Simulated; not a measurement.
# Rb2TeBr6, BLYP: a self-consistent calculation at fixed positions

Program: an electronic-structure code (development build), plane waves with its own PAW datasets. The cell is a known structure type with other elements put in, at an estimated volume. It was generated, and needn't be a real material.

## Input

Lengths are in Å, energies in eV and positions fractional. Keys for the starting density, mixing and convergence are left out.

```yaml
crystal:
  lattice:
    - [0.0, 5.382575, 5.382575]
    - [5.382575, 0.0, 5.382575]
    - [5.382575, 5.382575, 0.0]
  atoms:
    - { symbol: Rb, position: [0.25, 0.25, 0.25] }
    - { symbol: Rb, position: [0.75, 0.75, 0.75] }
    - { symbol: Te, position: [0.0, 0.0, 0.0] }
    - { symbol: Br, position: [0.76, 0.24, 0.24] }
    - { symbol: Br, position: [0.24, 0.76, 0.24] }
    - { symbol: Br, position: [0.24, 0.76, 0.76] }
    - { symbol: Br, position: [0.76, 0.24, 0.76] }
    - { symbol: Br, position: [0.24, 0.24, 0.76] }
    - { symbol: Br, position: [0.76, 0.76, 0.24] }
kpoints:
  mp_grid: { grid: [3, 3, 3], shift: [0.0, 0.0, 0.0] }
magnetization:
  spin_polarized: false
scf:
  occupations: { method: fermi_dirac }
  lower_state_search: "off"
hamiltonian:
  pseudopotentials: { kind: paw }
  xc: blyp
total_charge: 1
basis:
  ecutwfc: 420
```

## Result

- Free energy: -30337.2424 eV per cell, -3370.8047 eV per atom (its zero depends on the PAW datasets)
- Energy extrapolated to zero smearing: -30337.1926 eV per cell
- Valence electrons: 75
- k-points at the start of the run: 4
- Spin: not polarised

Electrons near each atom are the smooth valence density's integral over a sphere (radii in Å: Rb 1.40, Te 1.40, Br 1.40). The spheres may overlap, only waves up to 11 Å⁻¹ are summed, and the values aren't ionic charges.

| Atom | Electrons |
|---|---|
| Rb 1 | 7.41 |
| Rb 2 | 7.41 |
| Te 3 | 14.00 |
| Br 4 | 6.04 |
| Br 5 | 6.04 |
| Br 6 | 6.04 |
| Br 7 | 6.04 |
| Br 8 | 6.04 |
| Br 9 | 6.04 |

Long-wave Fourier components of the smooth valence density, as its integral over the cell times exp(-iG·r), in electrons:

| h k l | d, Å | Re | Im |
|---|---|---|---|
| 0 0 1 | 6.215 | 15.7 | 0.00 |
| 0 1 0 | 6.215 | 15.7 | 0.00 |
| 1 0 0 | 6.215 | 15.7 | 0.00 |
| 1 1 1 | 6.215 | 15.7 | 0.00 |
| 0 1 1 | 5.383 | 10.1 | 0.00 |
| 1 0 1 | 5.383 | 10.1 | 0.00 |
| 1 1 0 | 5.383 | 10.1 | 0.00 |
| 0 1 -1 | 3.806 | 13.5 | 0.00 |
| 1 0 -1 | 3.806 | 13.5 | 0.00 |
| 1 1 2 | 3.806 | 13.5 | 0.00 |
| 1 2 1 | 3.806 | 13.5 | 0.00 |
| 1 -1 0 | 3.806 | 13.5 | 0.00 |
| 2 1 1 | 3.806 | 13.5 | 0.00 |
| 1 1 -1 | 3.246 | 9.39 | 0.00 |

This state isn't known to be the ground state.
